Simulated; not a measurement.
# Ir4B4Y2, PBE: a self-consistent calculation at fixed positions

Program: an electronic-structure code (development build), plane waves with its own PAW datasets. The cell is disordered. It was generated, and needn't be a real material.

## Input

Lengths are in Å, energies in eV and positions fractional. Keys for the starting density, mixing and convergence are left out.

```yaml
crystal:
  lattice:
    - [5.266456, 0.481742, 0.055563]
    - [-0.099912, 5.673609, 0.598241]
    - [-0.651041, -0.275255, 5.165746]
  atoms:
    - { symbol: Ir, position: [0.067112, 0.004127, 0.448904] }
    - { symbol: Ir, position: [0.66479, 0.277503, 0.483172] }
    - { symbol: Ir, position: [0.24036, 0.477469, 0.571082] }
    - { symbol: Ir, position: [0.587959, 0.244563, 0.958502] }
    - { symbol: B, position: [0.989441, 0.991528, 0.971991] }
    - { symbol: B, position: [0.275733, 0.74788, 0.126854] }
    - { symbol: B, position: [0.001443, 0.29701, 0.823253] }
    - { symbol: B, position: [0.405043, 0.030178, 0.23457] }
    - { symbol: "Y", position: [0.585363, 0.824269, 0.657561] }
    - { symbol: "Y", position: [0.837338, 0.629867, 0.18404] }
kpoints:
  mp_grid: { grid: [4, 3, 4], shift: [0.5, 0.0, 0.0] }
magnetization:
  spin_polarized: false
scf:
  occupations: { method: fermi_dirac }
  lower_state_search: "off"
hamiltonian:
  pseudopotentials: { kind: paw }
  xc: pbe
basis:
  ecutwfc: 420
```

## Result

- Free energy: -56058.5948 eV per cell, -5605.8595 eV per atom (its zero depends on the PAW datasets)
- Energy extrapolated to zero smearing: -56058.4806 eV per cell
- Valence electrons: 102
- k-points at the start of the run: 24
- Spin: not polarised

Electrons near each atom are the smooth valence density's integral over a sphere (radii in Å: Ir 1.40, B 1.15, Y 1.40). The spheres may overlap, only waves up to 11 Å⁻¹ are summed, and the values aren't ionic charges.

| Atom | Electrons |
|---|---|
| Ir 1 | 15.95 |
| Ir 2 | 16.22 |
| Ir 3 | 15.94 |
| Ir 4 | 16.02 |
| B 5 | 2.64 |
| B 6 | 2.53 |
| B 7 | 2.66 |
| B 8 | 2.83 |
| Y 9 | 9.11 |
| Y 10 | 9.18 |

Long-wave Fourier components of the smooth valence density, as its integral over the cell times exp(-iG·r), in electrons:

| h k l | d, Å | Re | Im |
|---|---|---|---|
| 0 1 0 | 5.679 | 0.13 | -17.4 |
| 1 0 0 | 5.234 | -5.92 | 7.44 |
| 0 0 1 | 5.167 | -22.5 | 1.58 |
| 1 1 0 | 4.015 | 15.4 | 14.4 |
| 0 1 1 | 3.947 | 4.57 | -2.61 |
| 1 0 -1 | 3.927 | -11.5 | 20.4 |
| 0 1 -1 | 3.707 | -4.34 | 4.95 |
| 1 -1 0 | 3.702 | -3.31 | -9.32 |
| 1 0 1 | 3.469 | -4.65 | 1.01 |
| 1 1 -1 | 3.250 | -3.46 | 3.07 |
| 1 -1 -1 | 3.210 | 9.07 | -9.36 |
| 1 1 1 | 3.096 | -14.8 | -1.50 |
| 1 -1 1 | 2.841 | -20.3 | -12.8 |
| 0 2 0 | 2.839 | -2.74 | 4.11 |

This state isn't known to be the ground state.
